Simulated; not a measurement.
# F6I2Sn4, PBE: a self-consistent calculation at fixed positions

Program: an electronic-structure code (development build), plane waves with its own PAW datasets. The cell is a slab in vacuum. It was generated, and needn't be a real material.

## Input

Lengths are in Å, energies in eV and positions fractional. Keys for the starting density, mixing and convergence are left out.

```yaml
crystal:
  lattice:
    - [4.411875, 0.0, 0.0]
    - [-2.042276, 6.935867, 0.0]
    - [0.0, 0.0, 26.08910145]
  atoms:
    - { symbol: F, position: [0.222511, 0.397887, 0.61583646] }
    - { symbol: F, position: [0.833907, 0.593263, 0.43120926] }
    - { symbol: F, position: [0.217283, 0.398062, 0.46550735] }
    - { symbol: F, position: [0.823276, 0.567567, 0.63735177] }
    - { symbol: I, position: [0.026382, 0.036792, 0.3522817] }
    - { symbol: I, position: [0.048284, 0.97902, 0.53910941] }
    - { symbol: F, position: [0.279408, 0.562782, 0.35558486] }
    - { symbol: F, position: [0.713644, 0.422472, 0.54052289] }
    - { symbol: Sn, position: [0.374973, 0.702273, 0.64771831] }
    - { symbol: Sn, position: [0.623, 0.264331, 0.46675782] }
    - { symbol: Sn, position: [0.386599, 0.717877, 0.42450944] }
    - { symbol: Sn, position: [0.649099, 0.242967, 0.60216597] }
kpoints:
  mp_grid: { grid: [4, 3, 1], shift: [0.5, 0.0, 0.0] }
magnetization:
  spin_polarized: false
scf:
  occupations: { method: fermi_dirac }
hamiltonian:
  pseudopotentials: { kind: paw }
  xc: pbe
basis:
  ecutwfc: 420
efield:
  axis: 3
  dipole_correction: true
```

## Result

- Free energy: -43974.6263 eV per cell, -3664.5522 eV per atom (its zero depends on the PAW datasets)
- Energy extrapolated to zero smearing: -43974.4998 eV per cell
- Valence electrons: 132
- k-points at the start of the run: 6
- Spin: not polarised

Electrons near each atom are the smooth valence density's integral over a sphere (radii in Å: F 0.96, I 1.40, Sn 1.40). The spheres may overlap, only waves up to 11 Å⁻¹ are summed, and the values aren't ionic charges.

| Atom | Electrons |
|---|---|
| F 1 | 6.67 |
| F 2 | 6.66 |
| F 3 | 6.67 |
| F 4 | 6.66 |
| I 5 | 14.93 |
| I 6 | 15.05 |
| F 7 | 6.62 |
| F 8 | 6.71 |
| Sn 9 | 11.90 |
| Sn 10 | 11.91 |
| Sn 11 | 11.96 |
| Sn 12 | 12.04 |

Long-wave Fourier components of the smooth valence density, as the integral over the cell of the density times exp(-iG·r), in electrons:

| h k l | d, Å | Re | Im |
|---|---|---|---|
| 0 0 1 | 26.089 | -106 | 2.43 |
| 0 0 2 | 13.045 | 44.8 | -3.52 |
| 0 0 3 | 8.696 | 11.1 | 1.92 |
| 0 1 0 | 6.936 | -11.5 | -4.24 |
| 0 1 1 | 6.703 | 11.3 | -3.27 |
| 0 1 -1 | 6.703 | 7.70 | 17.8 |
| 0 0 4 | 6.522 | -32.3 | 2.94 |
| 0 1 2 | 6.124 | -11.3 | -4.26 |
| 0 1 -2 | 6.124 | 3.46 | -22.2 |
| 0 1 3 | 5.423 | 11.6 | 22.1 |
| 0 1 -3 | 5.423 | -18.1 | 9.62 |
| 0 0 5 | 5.218 | 18.7 | -9.70 |
| 0 1 4 | 4.751 | -8.27 | -37.0 |
| 0 1 -4 | 4.751 | 26.1 | 13.0 |

This state isn't known to be the ground state.
